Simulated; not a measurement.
# Mg2V3O8, PBE +U: a self-consistent calculation at fixed positions

Program: an electronic-structure code (development build), plane waves with its own PAW datasets. The cell is a crystal's, with a point defect. It was generated, and needn't be a real material.

## Input

Lengths are in Å, energies in eV and positions fractional. Keys for the starting density, mixing and convergence are left out.

```yaml
crystal:
  lattice:
    - [-0.087592, 4.326614, 4.367392]
    - [4.158059, 0.057313, 4.222487]
    - [4.231471, 4.25512, -0.016098]
  atoms:
    - { symbol: Mg, position: [0.994206, 0.99982, 0.001304] }
    - { symbol: Mg, position: [0.262116, 0.244811, 0.259478] }
    - { symbol: V, position: [0.637232, 0.620513, 0.625694], spin: 2.0 }
    - { symbol: V, position: [0.135328, 0.626657, 0.630364], spin: 2.0 }
    - { symbol: V, position: [0.620051, 0.144988, 0.620379], spin: 2.0 }
    - { symbol: O, position: [0.384218, 0.381399, 0.378341] }
    - { symbol: O, position: [0.407075, 0.861169, 0.86304] }
    - { symbol: O, position: [0.375739, 0.40934, 0.845797] }
    - { symbol: O, position: [0.854758, 0.426527, 0.854722] }
    - { symbol: O, position: [0.835987, 0.412925, 0.366668] }
    - { symbol: O, position: [0.851492, 0.880566, 0.879059] }
    - { symbol: O, position: [0.380456, 0.842881, 0.39172] }
    - { symbol: O, position: [0.864763, 0.866692, 0.391803] }
kpoints:
  mp_grid: { grid: [4, 4, 4], shift: [0.0, 0.5, 0.5] }
magnetization:
  spin_polarized: true
scf:
  occupations: { method: fermi_dirac }
hamiltonian:
  pseudopotentials: { kind: paw }
  xc: pbe
  hubbard:
    sites: [{ species: V, l: d, u_eff: 3.75 }]
    projectors: all-electron-ortho-atomic
basis:
  ecutwfc: 420
```

## Result

- Free energy: -17123.0245 eV per cell, -1317.1557 eV per atom (its zero depends on the PAW datasets)
- Energy extrapolated to zero smearing: -17123.0222 eV per cell
- Valence electrons: 107
- k-points at the start of the run: 32
- Spin: collinear
- Total spin moment of the cell: about 3.0 μB

Electrons near each atom are the smooth valence density's integral over a sphere (radii in Å: Mg 1.40, V 1.40, O 0.95). The spheres may overlap, only waves up to 11 Å⁻¹ are summed, and the values aren't ionic charges. The spin moments are the program's own, from other spheres that don't overlap.

| Atom | Electrons | Spin moment, μB |
|---|---|---|
| Mg 1 | 9.74 | 0.00 |
| Mg 2 | 9.74 | 0.00 |
| V 3 | 12.66 | 0.88 |
| V 4 | 12.34 | 0.97 |
| V 5 | 12.22 | 1.01 |
| O 6 | 5.66 | -0.09 |
| O 7 | 5.60 | -0.10 |
| O 8 | 5.76 | -0.01 |
| O 9 | 5.66 | -0.08 |
| O 10 | 5.61 | -0.09 |
| O 11 | 5.63 | -0.10 |
| O 12 | 5.65 | -0.11 |
| O 13 | 5.71 | -0.02 |

Long-wave Fourier components of the smooth valence density, as its integral over the cell times exp(-iG·r), in electrons:

| h k l | d, Å | Re | Im |
|---|---|---|---|
| 1 0 0 | 5.044 | -3.39 | 2.58 |
| 0 0 1 | 4.934 | -16.4 | 15.8 |
| 1 1 1 | 4.908 | -0.50 | 0.58 |
| 0 1 0 | 4.822 | -3.81 | 2.73 |
| 1 1 0 | 4.299 | 0.96 | 10.3 |
| 1 0 1 | 4.261 | 1.61 | -8.27 |
| 0 1 1 | 4.236 | 0.57 | -9.54 |
| 1 0 -1 | 3.076 | 22.8 | 1.31 |
| 2 1 1 | 3.073 | 6.66 | 1.47 |
| 1 -1 0 | 3.008 | 7.23 | -2.19 |
| 1 1 2 | 3.000 | 22.0 | -1.14 |
| 0 1 -1 | 2.982 | 23.1 | 2.73 |
| 1 2 1 | 2.962 | 6.45 | 0.09 |
| 2 1 0 | 2.637 | 12.6 | 9.94 |

This state isn't known to be the ground state.
